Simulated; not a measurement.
# Fe3Ni9, a composed functional: a self-consistent calculation at fixed positions

Program: an electronic-structure code (development build), plane waves with its own PAW datasets. The cell is a slab in vacuum. It was generated, and needn't be a real material.

## Input

Lengths are in Å, energies in eV and positions fractional. Keys for the starting density, mixing and convergence are left out.

```yaml
crystal:
  lattice:
    - [3.606552, 0.0, 0.0]
    - [-0.005156, -3.60248, 0.0]
    - [0.0, 0.0, 20.393256]
  atoms:
    - { symbol: Fe, position: [0.987805, 0.983885, 0.131895] }
    - { symbol: Fe, position: [0.99262, 0.006506, 0.30715] }
    - { symbol: Fe, position: [0.993338, 0.006249, 0.487174] }
    - { symbol: Ni, position: [0.007827, 0.482186, 0.041313] }
    - { symbol: Ni, position: [0.97109, 0.500897, 0.217443] }
    - { symbol: Ni, position: [0.970757, 0.497048, 0.392466] }
    - { symbol: Ni, position: [0.494169, 0.496335, 0.137116] }
    - { symbol: Ni, position: [0.487981, 0.51644, 0.306908] }
    - { symbol: Ni, position: [0.487587, 0.494289, 0.486412] }
    - { symbol: Ni, position: [0.515089, 0.002656, 0.042234] }
    - { symbol: Ni, position: [0.496707, 0.010107, 0.22563] }
    - { symbol: Ni, position: [0.491768, 0.994158, 0.398832] }
kpoints:
  mp_grid: { grid: [5, 5, 1], shift: [0.5, 0.0, 0.0] }
magnetization:
  spin_polarized: false
scf:
  occupations: { method: fermi_dirac, width: 0.1488 }
  lower_state_search: "off"
hamiltonian:
  pseudopotentials: { kind: paw }
  xc:
    exchange: { pbe: { weight: 1.0, kappa: 0.705, mu: 0.118 } }
    correlation: lyp
basis:
  ecutwfc: 420
```

## Result

- Free energy: -65497.1493 eV per cell, -5458.0958 eV per atom (its zero depends on the PAW datasets)
- Energy extrapolated to zero smearing: -65495.9481 eV per cell
- Valence electrons: 210
- k-points at the start of the run: 13
- Spin: not polarised

Electrons near each atom are the smooth valence density's integral over a sphere (radii in Å: Fe 1.40, Ni 1.38). The spheres may overlap, only waves up to 11 Å⁻¹ are summed, and the values aren't ionic charges.

| Atom | Electrons |
|---|---|
| Fe 1 | 15.75 |
| Fe 2 | 15.85 |
| Fe 3 | 15.41 |
| Ni 4 | 17.39 |
| Ni 5 | 17.86 |
| Ni 6 | 17.76 |
| Ni 7 | 17.77 |
| Ni 8 | 17.84 |
| Ni 9 | 17.47 |
| Ni 10 | 17.40 |
| Ni 11 | 17.87 |
| Ni 12 | 17.74 |

Long-wave Fourier components of the smooth valence density, as its integral over the cell times exp(-iG·r), in electrons:

| h k l | d, Å | Re | Im |
|---|---|---|---|
| 0 0 1 | 20.393 | -10.5 | -126 |
| 0 0 2 | 10.197 | 10.1 | -1.57 |
| 0 0 3 | 6.798 | -9.30 | -36.9 |
| 0 0 4 | 5.098 | 15.7 | -3.72 |
| 0 0 5 | 4.079 | -5.31 | -24.7 |
| 1 0 0 | 3.607 | -6.90 | 4.24 |
| 0 1 0 | 3.603 | -6.47 | -1.56 |
| 1 0 1 | 3.551 | 6.49 | 5.03 |
| 1 0 -1 | 3.551 | -0.41 | -3.51 |
| 0 1 1 | 3.548 | 1.07 | 3.55 |
| 0 1 -1 | 3.548 | 0.36 | -5.28 |
| 1 0 2 | 3.400 | 0.63 | -2.24 |
| 1 0 -2 | 3.400 | 0.05 | -0.55 |
| 0 0 6 | 3.399 | 13.4 | -14.2 |

This state isn't known to be the ground state.
